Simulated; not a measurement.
# Fe12N4, LDA: a self-consistent calculation at fixed positions

Program: an electronic-structure code (development build), plane waves with its own PAW datasets. The cell is a slab in vacuum. It was generated, and needn't be a real material.

## Input

Lengths are in Å, energies in eV and positions fractional. Keys for the starting density, mixing and convergence are left out.

```yaml
crystal:
  lattice:
    - [4.863051, 0.0, 0.0]
    - [-2.637032, -4.119197, 0.0]
    - [0.0, 0.0, 25.17201904]
  atoms:
    - { symbol: Fe, position: [0.617809, 0.975692, 0.47695621] }
    - { symbol: Fe, position: [0.554079, 0.949481, 0.66203419] }
    - { symbol: Fe, position: [0.280518, 0.298473, 0.4789934] }
    - { symbol: Fe, position: [0.231355, 0.296317, 0.66232347] }
    - { symbol: Fe, position: [0.962952, 0.652242, 0.47542344] }
    - { symbol: Fe, position: [0.914261, 0.618208, 0.66082737] }
    - { symbol: Fe, position: [0.980108, 0.309974, 0.38449423] }
    - { symbol: Fe, position: [0.926165, 0.290909, 0.56846887] }
    - { symbol: Fe, position: [0.662266, 0.66544, 0.38499619] }
    - { symbol: Fe, position: [0.590516, 0.627639, 0.57011002] }
    - { symbol: Fe, position: [0.332928, 0.997329, 0.38555845] }
    - { symbol: Fe, position: [0.256092, 0.96013, 0.57024203] }
    - { symbol: "N", position: [0.659287, 0.325493, 0.33767653] }
    - { symbol: "N", position: [0.616216, 0.30298, 0.52318313] }
    - { symbol: "N", position: [0.307128, 0.658308, 0.4315075] }
    - { symbol: "N", position: [0.262013, 0.636286, 0.61620412] }
kpoints:
  mp_grid: { grid: [5, 5, 1], shift: [0.5, 0.0, 0.0] }
magnetization:
  spin_polarized: false
scf:
  occupations: { method: cold, width: 0.017 }
  lower_state_search: "off"
hamiltonian:
  pseudopotentials: { kind: paw }
  xc: lda
efield:
  axis: 3
  dipole_correction: true
basis:
  ecutwfc: 420
```

## Result

- Free energy: -54520.3870 eV per cell, -3407.5242 eV per atom (its zero depends on the PAW datasets)
- Energy extrapolated to zero smearing: -54520.3872 eV per cell
- Valence electrons: 212
- k-points at the start of the run: 13
- Spin: not polarised

Electrons near each atom are the smooth valence density's integral over a sphere (radii in Å: Fe 1.40, N 1.02). The spheres may overlap, only waves up to 11 Å⁻¹ are summed, and the values aren't ionic charges.

| Atom | Electrons |
|---|---|
| Fe 1 | 16.03 |
| Fe 2 | 15.70 |
| Fe 3 | 15.77 |
| Fe 4 | 15.47 |
| Fe 5 | 15.78 |
| Fe 6 | 15.46 |
| Fe 7 | 15.72 |
| Fe 8 | 15.91 |
| Fe 9 | 15.58 |
| Fe 10 | 15.75 |
| Fe 11 | 15.79 |
| Fe 12 | 15.80 |
| N 13 | 4.55 |
| N 14 | 4.94 |
| N 15 | 4.97 |
| N 16 | 5.03 |

Long-wave Fourier components of the smooth valence density, as its integral over the cell times exp(-iG·r), in electrons:

| h k l | d, Å | Re | Im |
|---|---|---|---|
| 0 0 1 | 25.172 | -167 | 20.1 |
| 0 0 2 | 12.586 | 66.2 | -16.4 |
| 0 0 3 | 8.391 | 19.8 | -7.42 |
| 0 0 4 | 6.293 | -43.9 | 23.9 |
| 0 0 5 | 5.034 | 16.3 | -12.5 |
| 1 -1 0 | 4.278 | -10.5 | -0.20 |
| 1 -1 1 | 4.218 | 4.14 | -0.73 |
| 1 -1 -1 | 4.218 | 11.1 | 0.74 |
| 0 0 6 | 4.195 | 17.4 | -16.6 |
| 0 1 0 | 4.119 | -5.39 | -1.11 |
| 1 0 0 | 4.096 | -5.95 | -3.25 |
| 0 1 1 | 4.065 | -0.09 | -0.90 |
| 0 1 -1 | 4.065 | 7.37 | 1.76 |
| 1 -1 2 | 4.051 | 1.58 | 0.71 |

This state isn't known to be the ground state.
